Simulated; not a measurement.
# Cl8Be4, PBE: a self-consistent calculation at fixed positions

Program: an electronic-structure code (development build), plane waves with its own PAW datasets. The cell is strained, with displaced atoms. It was generated, and needn't be a real material.

## Input

Lengths are in Å, energies in eV and positions fractional. Keys for the starting density, mixing and convergence are left out.

```yaml
crystal:
  lattice:
    - [-2.664477, -4.902898, 7.822473]
    - [5.259367, 0.007546, -0.018734]
    - [2.62742, 4.906034, 2.596964]
  atoms:
    - { symbol: Cl, position: [0.449827, 0.065994, 0.669342] }
    - { symbol: Cl, position: [0.948615, 0.081546, 0.185452] }
    - { symbol: Cl, position: [0.054032, 0.936371, 0.842061] }
    - { symbol: Cl, position: [0.56353, 0.901053, 0.367393] }
    - { symbol: Cl, position: [0.294182, 0.292043, 0.102535] }
    - { symbol: Cl, position: [0.796924, 0.316012, 0.579468] }
    - { symbol: Cl, position: [0.196754, 0.649778, 0.442654] }
    - { symbol: Cl, position: [0.69893, 0.664488, 0.918616] }
    - { symbol: Be, position: [0.121314, 0.000835, 0.108247] }
    - { symbol: Be, position: [0.622976, 0.988863, 0.615503] }
    - { symbol: Be, position: [0.377569, 0.999879, 0.385725] }
    - { symbol: Be, position: [0.893604, 0.005687, 0.89249] }
kpoints:
  mp_grid: { grid: [2, 4, 3], shift: [0.0, 0.0, 0.5] }
magnetization:
  spin_polarized: false
scf:
  occupations: { method: fermi_dirac }
  lower_state_search: "off"
hamiltonian:
  pseudopotentials: { kind: paw }
  xc: pbe
basis:
  ecutwfc: 420
```

## Result

- Free energy: -9022.2881 eV per cell, -751.8573 eV per atom (its zero depends on the PAW datasets)
- Energy extrapolated to zero smearing: -9022.2881 eV per cell
- Valence electrons: 64
- k-points at the start of the run: 14
- Spin: not polarised

Electrons near each atom are the smooth valence density's integral over a sphere (radii in Å: Cl 1.28, Be 1.31). The spheres may overlap, only waves up to 11 Å⁻¹ are summed, and the values aren't ionic charges.

| Atom | Electrons |
|---|---|
| Cl 1 | 6.41 |
| Cl 2 | 6.34 |
| Cl 3 | 6.50 |
| Cl 4 | 6.45 |
| Cl 5 | 6.37 |
| Cl 6 | 6.30 |
| Cl 7 | 6.25 |
| Cl 8 | 6.27 |
| Be 9 | 3.14 |
| Be 10 | 3.38 |
| Be 11 | 2.82 |
| Be 12 | 2.89 |

Long-wave Fourier components of the smooth valence density, as its integral over the cell times exp(-iG·r), in electrons:

| h k l | d, Å | Re | Im |
|---|---|---|---|
| 1 0 0 | 9.198 | 0.40 | 0.36 |
| 0 0 1 | 5.538 | -2.06 | 0.39 |
| 1 0 -1 | 4.902 | 13.5 | 0.79 |
| 1 -1 -1 | 4.640 | 15.4 | -1.00 |
| 0 1 0 | 4.629 | 13.4 | -0.64 |
| 1 0 1 | 4.601 | 1.59 | -1.43 |
| 2 0 0 | 4.599 | -0.72 | -1.59 |
| 1 -1 0 | 4.576 | 0.92 | 1.07 |
| 0 1 1 | 4.556 | -0.80 | -0.45 |
| 2 -1 -1 | 3.824 | 0.54 | -1.13 |
| 1 1 0 | 3.801 | -0.79 | -1.62 |
| 2 -1 0 | 3.714 | 4.35 | -0.21 |
| 1 1 1 | 3.688 | 2.39 | -1.20 |
| 2 0 -1 | 3.669 | -0.70 | -0.21 |

This state isn't known to be the ground state.
